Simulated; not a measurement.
# Mo2C3Er2, PBE: a self-consistent calculation at fixed positions

Program: an electronic-structure code (development build), plane waves with its own PAW datasets. The cell is strained, with displaced atoms. It was generated, and needn't be a real material.

## Input

Lengths are in Å, energies in eV and positions fractional. Keys for the starting density, mixing and convergence are left out.

```yaml
crystal:
  lattice:
    - [0.001352, 3.275476, 0.070706]
    - [5.741436, -1.635376, -0.096841]
    - [2.08854, -0.111413, -5.314218]
  atoms:
    - { symbol: Mo, position: [0.137723, 0.309141, 0.67826] }
    - { symbol: Mo, position: [0.876275, 0.708951, 0.337541] }
    - { symbol: C, position: [0.992194, 0.971769, 0.017045] }
    - { symbol: Er, position: [0.404102, 0.794301, 0.810479] }
    - { symbol: Er, position: [0.572743, 0.214374, 0.162138] }
    - { symbol: C, position: [0.751652, 0.495124, 0.755823] }
    - { symbol: C, position: [0.240392, 0.518164, 0.250414] }
kpoints:
  mp_grid: { grid: [6, 4, 4], shift: [0.5, 0.5, 0.5] }
magnetization:
  spin_polarized: false
scf:
  occupations: { method: fermi_dirac }
  lower_state_search: "off"
hamiltonian:
  pseudopotentials: { kind: paw }
  xc: pbe
basis:
  ecutwfc: 420
```

## Result

- Free energy: -34837.7639 eV per cell, -4976.8234 eV per atom (its zero depends on the PAW datasets)
- Energy extrapolated to zero smearing: -34837.2652 eV per cell
- Valence electrons: 84
- k-points at the start of the run: 48
- Spin: not polarised

Electrons near each atom are the smooth valence density's integral over a sphere (radii in Å: Mo 1.40, C 1.06, Er 1.40). The spheres may overlap, only waves up to 11 Å⁻¹ are summed, and the values aren't ionic charges.

| Atom | Electrons |
|---|---|
| Mo 1 | 12.94 |
| Mo 2 | 13.17 |
| C 3 | 4.01 |
| Er 4 | 20.22 |
| Er 5 | 20.24 |
| C 6 | 3.94 |
| C 7 | 3.80 |

Long-wave Fourier components of the smooth valence density, as its integral over the cell times exp(-iG·r), in electrons:

| h k l | d, Å | Re | Im |
|---|---|---|---|
| 0 1 0 | 5.321 | -1.11 | 1.04 |
| 0 0 1 | 5.288 | 9.59 | 1.63 |
| 0 1 1 | 4.748 | -2.64 | -3.68 |
| 0 1 -1 | 3.198 | 20.1 | -2.49 |
| 1 0 0 | 3.143 | -12.0 | -2.24 |
| 1 -1 0 | 3.114 | -11.1 | -2.38 |
| 1 -1 -1 | 2.880 | 14.6 | 0.18 |
| 0 2 1 | 2.845 | -23.3 | 0.21 |
| 0 1 2 | 2.829 | -27.8 | -2.80 |
| 1 0 1 | 2.789 | 3.97 | -0.30 |
| 0 2 0 | 2.661 | -28.1 | 2.91 |
| 0 0 2 | 2.644 | -24.8 | -2.29 |
| 1 0 -1 | 2.623 | -28.9 | 0.77 |
| 1 -1 1 | 2.522 | -30.8 | -4.35 |

This state isn't known to be the ground state.
